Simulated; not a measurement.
# Si2Tm, PBE: a self-consistent calculation at fixed positions

Program: an electronic-structure code (development build), plane waves with its own PAW datasets. The cell is a known structure type with other elements put in, at an estimated volume. It was generated, and needn't be a real material.

## Input

Lengths are in Å, energies in eV and positions fractional. Keys for the starting density, mixing and convergence are left out.

```yaml
crystal:
  lattice:
    - [1.928211, 3.339755, 0.0]
    - [-1.928211, 3.339755, 0.0]
    - [0.0, 0.0, 4.265667]
  atoms:
    - { symbol: Si, position: [0.3333, 0.3334, 0.5] }
    - { symbol: Si, position: [0.6666, 0.6667, 0.5] }
    - { symbol: Tm, position: [0.0, 0.0, 0.0] }
kpoints:
  mp_grid: { grid: [5, 5, 4], shift: [0.0, 0.0, 0.0] }
magnetization:
  spin_polarized: false
scf:
  occupations: { method: fermi_dirac }
  lower_state_search: "off"
hamiltonian:
  pseudopotentials: { kind: paw }
  xc: pbe
basis:
  ecutwfc: 420
```

## Result

- Free energy: -14184.4287 eV per cell, -4728.1429 eV per atom (its zero depends on the PAW datasets)
- Energy extrapolated to zero smearing: -14184.2795 eV per cell
- Valence electrons: 31
- k-points at the start of the run: 27
- Spin: not polarised

Electrons near each atom are the smooth valence density's integral over a sphere (radii in Å: Si 1.40, Tm 1.40). The spheres may overlap, only waves up to 11 Å⁻¹ are summed, and the values aren't ionic charges.

| Atom | Electrons |
|---|---|
| Si 1 | 3.87 |
| Si 2 | 3.87 |
| Tm 3 | 20.96 |

Long-wave Fourier components of the smooth valence density, as its integral over the cell times exp(-iG·r), in electrons:

| h k l | d, Å | Re | Im |
|---|---|---|---|
| 0 0 1 | 4.266 | 14.3 | 0.00 |
| 0 1 0 | 3.340 | 15.3 | 0.00 |
| 1 0 0 | 3.340 | 15.3 | 0.00 |
| 1 1 0 | 3.340 | 15.3 | 0.00 |
| 0 1 1 | 2.630 | 15.2 | 0.00 |
| 0 1 -1 | 2.630 | 15.2 | 0.00 |
| 1 0 1 | 2.630 | 15.2 | 0.00 |
| 1 0 -1 | 2.630 | 15.2 | 0.00 |
| 1 1 1 | 2.630 | 15.2 | 0.00 |
| 1 1 -1 | 2.630 | 15.2 | 0.00 |
| 0 0 2 | 2.133 | 12.6 | 0.00 |
| 1 -1 0 | 1.928 | 11.1 | 0.00 |
| 1 2 0 | 1.928 | 11.1 | 0.00 |
| 2 1 0 | 1.928 | 11.1 | 0.00 |

This state isn't known to be the ground state.
